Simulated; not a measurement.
# NiO3La, r2SCAN: a self-consistent calculation at fixed positions

Program: an electronic-structure code (development build), plane waves with its own PAW datasets. The cell is a known structure type with other elements put in, at an estimated volume. It was generated, and needn't be a real material.

## Input

Lengths are in Å, energies in eV and positions fractional. Keys for the starting density, mixing and convergence are left out.

```yaml
crystal:
  lattice:
    - [3.82670838, 0.0, 0.0]
    - [0.0, 3.82670838, 0.0]
    - [0.0, 0.0, 3.82670838]
  atoms:
    - { symbol: Ni, position: [0.0, 0.0, 0.0], spin: 3.0 }
    - { symbol: O, position: [0.5, 0.0, 0.0] }
    - { symbol: O, position: [0.0, 0.5, 0.0] }
    - { symbol: O, position: [0.0, 0.0, 0.5] }
    - { symbol: La, position: [0.5, 0.5, 0.5] }
kpoints:
  mp_grid: { grid: [5, 5, 5], shift: [0.5, 0.5, 0.5] }
magnetization:
  spin_polarized: true
scf:
  occupations: { method: gaussian, width: 0.0971 }
hamiltonian:
  pseudopotentials: { kind: paw }
  xc: r2scan
basis:
  ecutwfc: 500
```

## Result

- Free energy: -13820.2814 eV per cell, -2764.0563 eV per atom (its zero depends on the PAW datasets)
- Energy extrapolated to zero smearing: -13820.2795 eV per cell
- Valence electrons: 47
- k-points at the start of the run: 10
- Spin: collinear
- Total spin moment of the cell: about 1.0 μB

Electrons near each atom are the smooth valence density's integral over a sphere (radii in Å: Ni 1.38, O 0.95, La 1.40). The spheres may overlap, only waves up to 11 Å⁻¹ are summed, and the values aren't ionic charges. The spin moments are the program's own, from other spheres that don't overlap.

| Atom | Electrons | Spin moment, μB |
|---|---|---|
| Ni 1 | 18.68 | 0.99 |
| O 2 | 5.73 | -0.01 |
| O 3 | 5.73 | -0.01 |
| O 4 | 5.73 | -0.01 |
| La 5 | 8.11 | 0.00 |

Long-wave Fourier components of the smooth valence density, as its integral over the cell times exp(-iG·r), in electrons:

| h k l | d, Å | Re | Im |
|---|---|---|---|
| 0 0 1 | 3.827 | 14.2 | 0.00 |
| 0 1 0 | 3.827 | 14.2 | 0.00 |
| 1 0 0 | 3.827 | 14.2 | 0.00 |
| 0 1 1 | 2.706 | 11.8 | 0.00 |
| 0 1 -1 | 2.706 | 11.8 | 0.00 |
| 1 0 1 | 2.706 | 11.8 | 0.00 |
| 1 0 -1 | 2.706 | 11.8 | 0.00 |
| 1 1 0 | 2.706 | 11.8 | 0.00 |
| 1 -1 0 | 2.706 | 11.8 | 0.00 |
| 1 1 1 | 2.209 | -1.11 | 0.00 |
| 1 1 -1 | 2.209 | -1.11 | 0.00 |
| 1 -1 1 | 2.209 | -1.11 | 0.00 |
| 1 -1 -1 | 2.209 | -1.11 | 0.00 |
| 0 0 2 | 1.913 | 19.7 | 0.00 |

This state isn't known to be the ground state.
